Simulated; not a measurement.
# F6TlVCs2, a composed functional: a self-consistent calculation at fixed positions

Program: an electronic-structure code (development build), plane waves with its own PAW datasets. The cell is a known structure type with other elements put in, at an estimated volume. It was generated, and needn't be a real material.

## Input

Lengths are in Å, energies in eV and positions fractional. Keys for the starting density, mixing and convergence are left out.

```yaml
crystal:
  lattice:
    - [0.0, 4.475048, 4.475048]
    - [4.475048, 0.0, 4.475048]
    - [4.475048, 4.475048, 0.0]
  atoms:
    - { symbol: F, position: [0.785, 0.215, 0.215] }
    - { symbol: F, position: [0.215, 0.785, 0.215] }
    - { symbol: F, position: [0.215, 0.785, 0.785] }
    - { symbol: F, position: [0.785, 0.215, 0.785] }
    - { symbol: F, position: [0.215, 0.215, 0.785] }
    - { symbol: F, position: [0.785, 0.785, 0.215] }
    - { symbol: Tl, position: [0.5, 0.5, 0.5] }
    - { symbol: V, position: [0.0, 0.0, 0.0] }
    - { symbol: Cs, position: [0.25, 0.25, 0.25] }
    - { symbol: Cs, position: [0.75, 0.75, 0.75] }
kpoints:
  mp_grid: { grid: [4, 4, 4], shift: [0.0, 0.0, 0.0] }
magnetization:
  spin_polarized: false
scf:
  occupations: { method: fermi_dirac, width: 0.0332 }
  lower_state_search: "off"
hamiltonian:
  pseudopotentials: { kind: paw }
  xc: { exchange: { pbe: 0.16, slater: 0.84 }, correlation: pbe }
basis:
  ecutwfc: 420
```

## Result

- Free energy: -29656.9425 eV per cell, -2965.6943 eV per atom (its zero depends on the PAW datasets)
- Energy extrapolated to zero smearing: -29656.8871 eV per cell
- Valence electrons: 86
- k-points at the start of the run: 8
- Spin: not polarised

Electrons near each atom are the smooth valence density's integral over a sphere (radii in Å: F 0.96, Tl 1.40, V 1.40, Cs 1.40). The spheres may overlap, only waves up to 11 Å⁻¹ are summed, and the values aren't ionic charges.

| Atom | Electrons |
|---|---|
| F 1 | 6.67 |
| F 2 | 6.67 |
| F 3 | 6.67 |
| F 4 | 6.67 |
| F 5 | 6.67 |
| F 6 | 6.67 |
| Tl 7 | 11.20 |
| V 8 | 13.22 |
| Cs 9 | 6.66 |
| Cs 10 | 6.66 |

Long-wave Fourier components of the smooth valence density, as its integral over the cell times exp(-iG·r), in electrons:

| h k l | d, Å | Re | Im |
|---|---|---|---|
| 0 1 0 | 5.167 | 9.09 | 0.00 |
| 1 0 0 | 5.167 | 9.09 | 0.00 |
| 1 1 1 | 5.167 | 9.09 | 0.00 |
| 0 0 1 | 5.167 | 9.09 | 0.00 |
| 0 1 1 | 4.475 | 23.0 | 0.00 |
| 1 0 1 | 4.475 | 23.0 | 0.00 |
| 1 1 0 | 4.475 | 23.0 | 0.00 |
| 0 1 -1 | 3.164 | 13.3 | 0.00 |
| 1 0 -1 | 3.164 | 13.3 | 0.00 |
| 1 1 2 | 3.164 | 13.3 | 0.00 |
| 1 2 1 | 3.164 | 13.3 | 0.00 |
| 1 -1 0 | 3.164 | 13.3 | 0.00 |
| 2 1 1 | 3.164 | 13.3 | 0.00 |
| 0 1 2 | 2.699 | -0.36 | 0.00 |

This state isn't known to be the ground state.
